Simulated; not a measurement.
# PtDy2Si4Tl6, r2SCAN: a self-consistent calculation at fixed positions

Program: an electronic-structure code (development build), plane waves with its own PAW datasets. The cell is a known structure type with other elements put in, then strained and with its atoms displaced. It was generated, and needn't be a real material.

## Input

Lengths are in Å, energies in eV and positions fractional. Keys for the starting density, mixing and convergence are left out.

```yaml
crystal:
  lattice:
    - [2.364861, 4.060843, 0.003932]
    - [-2.329183, 4.040244, 0.015132]
    - [-0.057449, -2.655595, 19.042125]
  atoms:
    - { symbol: Pt, position: [0.992165, 0.013835, 7.0e-06] }
    - { symbol: Dy, position: [0.429896, 0.436469, 0.297958] }
    - { symbol: Dy, position: [0.545042, 0.616761, 0.69527] }
    - { symbol: Si, position: [0.122625, 0.132516, 0.406628] }
    - { symbol: Si, position: [0.857327, 0.857872, 0.596986] }
    - { symbol: Si, position: [0.748428, 0.727002, 0.202168] }
    - { symbol: Si, position: [0.280406, 0.269273, 0.795981] }
    - { symbol: Tl, position: [0.831793, 0.793582, 0.445143] }
    - { symbol: Tl, position: [0.18485, 0.180621, 0.555936] }
    - { symbol: Tl, position: [0.686833, 0.691544, 0.048518] }
    - { symbol: Tl, position: [0.310272, 0.316276, 0.952514] }
    - { symbol: Tl, position: [0.049213, 0.041003, 0.150818] }
    - { symbol: Tl, position: [0.936847, 0.930349, 0.84708] }
kpoints:
  mp_grid: { grid: [5, 5, 1], shift: [0.5, 0.0, 0.0] }
magnetization:
  spin_polarized: false
scf:
  occupations: { method: fermi_dirac, width: 0.0487 }
  lower_state_search: standard
hamiltonian:
  pseudopotentials: { kind: paw }
  xc: r2scan
basis:
  ecutwfc: 500
```

## Result

- Free energy: -105070.3371 eV per cell, -8082.3336 eV per atom (its zero depends on the PAW datasets)
- Energy extrapolated to zero smearing: -105070.1820 eV per cell
- Valence electrons: 152
- k-points at the start of the run: 13
- Spin: not polarised

Electrons near each atom are the smooth valence density's integral over a sphere (radii in Å: Pt 1.40, Dy 1.40, Si 1.40, Tl 1.40). The spheres may overlap, only waves up to 11 Å⁻¹ are summed, and the values aren't ionic charges.

| Atom | Electrons |
|---|---|
| Pt 1 | 17.01 |
| Dy 2 | 17.66 |
| Dy 3 | 17.68 |
| Si 4 | 3.08 |
| Si 5 | 3.10 |
| Si 6 | 3.06 |
| Si 7 | 3.04 |
| Tl 8 | 11.33 |
| Tl 9 | 11.33 |
| Tl 10 | 11.34 |
| Tl 11 | 11.33 |
| Tl 12 | 11.30 |
| Tl 13 | 11.29 |

Long-wave Fourier components of the smooth valence density, as its integral over the cell times exp(-iG·r), in electrons:

| h k l | d, Å | Re | Im |
|---|---|---|---|
| 0 0 1 | 19.048 | 16.3 | -0.08 |
| 0 0 2 | 9.524 | 14.2 | -1.77 |
| 0 0 3 | 6.349 | 22.7 | 1.27 |
| 0 0 4 | 4.762 | 17.0 | 0.45 |
| 1 0 0 | 4.066 | 6.10 | -1.07 |
| 1 1 -1 | 4.039 | 3.71 | 5.41 |
| 0 1 0 | 4.038 | 6.95 | 5.30 |
| 1 0 -1 | 4.037 | 18.3 | 3.13 |
| 1 1 0 | 4.013 | 15.5 | -0.20 |
| 0 1 -1 | 4.002 | 23.5 | -5.09 |
| 1 0 1 | 3.919 | 13.1 | 0.34 |
| 0 1 1 | 3.900 | 8.96 | 0.35 |
| 1 1 -2 | 3.892 | 15.2 | -0.57 |
| 1 0 -2 | 3.842 | 27.0 | 0.35 |

This state isn't known to be the ground state.
